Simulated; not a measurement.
# Y4C4I4, a composed functional: a self-consistent calculation at fixed positions

Program: an electronic-structure code (development build), plane waves with its own PAW datasets. The cell is strained, with displaced atoms. It was generated, and needn't be a real material.

## Input

Lengths are in Å, energies in eV and positions fractional. Keys for the starting density, mixing and convergence are left out.

```yaml
crystal:
  lattice:
    - [3.508026, 5.756534, 0.035102]
    - [3.585343, -1.96667, 0.030512]
    - [0.44635, -0.011586, -10.316815]
  atoms:
    - { symbol: "Y", position: [0.075387, 0.253162, 0.864014] }
    - { symbol: "Y", position: [0.562824, 0.752421, 0.844414] }
    - { symbol: "Y", position: [0.434334, 0.273671, 0.122549] }
    - { symbol: "Y", position: [0.915353, 0.796658, 0.137321] }
    - { symbol: C, position: [0.1998, 0.619098, 0.975566] }
    - { symbol: C, position: [0.700066, 0.116794, 0.962458] }
    - { symbol: C, position: [0.274585, 0.89465, 0.029387] }
    - { symbol: C, position: [0.791551, 0.377035, 0.026265] }
    - { symbol: I, position: [0.0796, 0.234166, 0.329758] }
    - { symbol: I, position: [0.610225, 0.7755, 0.331539] }
    - { symbol: I, position: [0.443773, 0.227279, 0.670663] }
    - { symbol: I, position: [0.948634, 0.766514, 0.666293] }
kpoints:
  mp_grid: { grid: [3, 5, 2], shift: [0.0, 0.5, 0.5] }
magnetization:
  spin_polarized: false
scf:
  occupations: { method: fermi_dirac, width: 0.0295 }
  lower_state_search: "off"
hamiltonian:
  pseudopotentials: { kind: paw }
  xc: { exchange: r2scan, correlation: pbe }
basis:
  ecutwfc: 500
```

## Result

- Free energy: -46565.7101 eV per cell, -3880.4758 eV per atom (its zero depends on the PAW datasets)
- Energy extrapolated to zero smearing: -46565.7024 eV per cell
- Valence electrons: 128
- k-points at the start of the run: 15
- Spin: not polarised

Electrons near each atom are the smooth valence density's integral over a sphere (radii in Å: Y 1.40, C 1.06, I 1.40). The spheres may overlap, only waves up to 11 Å⁻¹ are summed, and the values aren't ionic charges.

| Atom | Electrons |
|---|---|
| Y 1 | 9.05 |
| Y 2 | 9.02 |
| Y 3 | 8.98 |
| Y 4 | 8.96 |
| C 5 | 4.18 |
| C 6 | 4.07 |
| C 7 | 4.15 |
| C 8 | 4.03 |
| I 9 | 15.19 |
| I 10 | 15.21 |
| I 11 | 15.27 |
| I 12 | 15.21 |

Long-wave Fourier components of the smooth valence density, as its integral over the cell times exp(-iG·r), in electrons:

| h k l | d, Å | Re | Im |
|---|---|---|---|
| 0 0 1 | 10.320 | 9.76 | 1.31 |
| 1 0 0 | 6.734 | 1.43 | 2.21 |
| 1 0 1 | 5.678 | 2.23 | -4.13 |
| 1 0 -1 | 5.601 | -4.04 | 0.98 |
| 0 0 2 | 5.160 | -21.7 | -0.39 |
| 1 0 2 | 4.126 | -0.78 | -1.05 |
| 0 1 0 | 4.083 | 7.59 | -0.54 |
| 1 0 -2 | 4.067 | 1.51 | -2.96 |
| 0 1 1 | 3.837 | -2.38 | -2.65 |
| 0 1 -1 | 3.758 | -2.10 | -1.03 |
| 1 1 0 | 3.563 | -25.3 | 4.27 |
| 0 0 3 | 3.440 | 34.2 | -2.46 |
| 1 -1 0 | 3.424 | 22.5 | -1.00 |
| 1 1 1 | 3.405 | -9.64 | 2.34 |

This state isn't known to be the ground state.
